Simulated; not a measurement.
# Lu4Ga4Zn4, r2SCAN with spin-orbit coupling: a self-consistent calculation at fixed positions

Program: an electronic-structure code (development build), plane waves with its own PAW datasets. The cell is a known structure type with other elements put in, then strained and with its atoms displaced. It was generated, and needn't be a real material.

## Input

Lengths are in Å, energies in eV and positions fractional. Keys for the starting density, mixing and convergence are left out.

```yaml
crystal:
  lattice:
    - [7.02406, -0.01523, -0.029904]
    - [-0.008848, 4.047946, -0.019303]
    - [-0.034372, -0.038193, 8.072218]
  atoms:
    - { symbol: Lu, position: [0.048801, 0.250025, 0.69256] }
    - { symbol: Lu, position: [0.45953, 0.758706, 0.20251] }
    - { symbol: Lu, position: [0.526253, 0.225347, 0.819784] }
    - { symbol: Lu, position: [0.963725, 0.752863, 0.339785] }
    - { symbol: Ga, position: [0.285628, 0.271116, 0.371411] }
    - { symbol: Ga, position: [0.235411, 0.765743, 0.857459] }
    - { symbol: Ga, position: [0.794518, 0.240839, 0.126104] }
    - { symbol: Ga, position: [0.725624, 0.726075, 0.574033] }
    - { symbol: Zn, position: [0.140445, 0.265642, 0.059667] }
    - { symbol: Zn, position: [0.364616, 0.72685, 0.567882] }
    - { symbol: Zn, position: [0.649071, 0.241555, 0.444118] }
    - { symbol: Zn, position: [0.849507, 0.706788, 0.95291] }
kpoints:
  mp_grid: { grid: [3, 5, 3], shift: [0.0, 0.5, 0.5] }
magnetization:
  noncollinear: true
  spin_orbit: true
scf:
  occupations: { method: fermi_dirac }
hamiltonian:
  pseudopotentials: { kind: paw_fr }
  xc: r2scan
basis:
  ecutwfc: 500
```

## Result

- Free energy: -87325.1827 eV per cell, -7277.0986 eV per atom (its zero depends on the PAW datasets)
- Energy extrapolated to zero smearing: -87325.0876 eV per cell
- Valence electrons: 200
- k-points at the start of the run: 23
- Spin: spinor wavefunctions, with every site's spin moment under 0.01 μB

Electrons near each atom are the smooth valence density's integral over a sphere (radii in Å: Lu 1.40, Ga 1.40, Zn 1.40). The spheres may overlap, only waves up to 11 Å⁻¹ are summed, and the values aren't ionic charges.

| Atom | Electrons |
|---|---|
| Lu 1 | 22.86 |
| Lu 2 | 22.86 |
| Lu 3 | 22.81 |
| Lu 4 | 22.95 |
| Ga 5 | 12.34 |
| Ga 6 | 12.36 |
| Ga 7 | 12.30 |
| Ga 8 | 12.48 |
| Zn 9 | 11.35 |
| Zn 10 | 11.48 |
| Zn 11 | 11.58 |
| Zn 12 | 11.32 |

Long-wave Fourier components of the smooth valence density, as its integral over the cell times exp(-iG·r), in electrons:

| h k l | d, Å | Re | Im |
|---|---|---|---|
| 0 0 1 | 8.072 | -6.71 | -1.65 |
| 1 0 0 | 7.024 | -1.03 | -2.98 |
| 1 0 -1 | 5.321 | -9.54 | -2.80 |
| 1 0 1 | 5.276 | 2.81 | -1.92 |
| 0 1 0 | 4.048 | -1.29 | -0.19 |
| 0 0 2 | 4.036 | -20.1 | 8.60 |
| 0 1 -1 | 3.632 | -26.8 | -9.23 |
| 0 1 1 | 3.605 | 31.1 | -7.43 |
| 1 -1 0 | 3.514 | -2.02 | 1.54 |
| 1 0 -2 | 3.512 | -0.17 | 16.9 |
| 2 0 0 | 3.512 | 20.8 | 5.38 |
| 1 1 0 | 3.500 | -6.32 | -2.03 |
| 1 0 2 | 3.486 | 10.4 | 12.7 |
| 2 0 -1 | 3.230 | -27.2 | 0.28 |

This state isn't known to be the ground state.
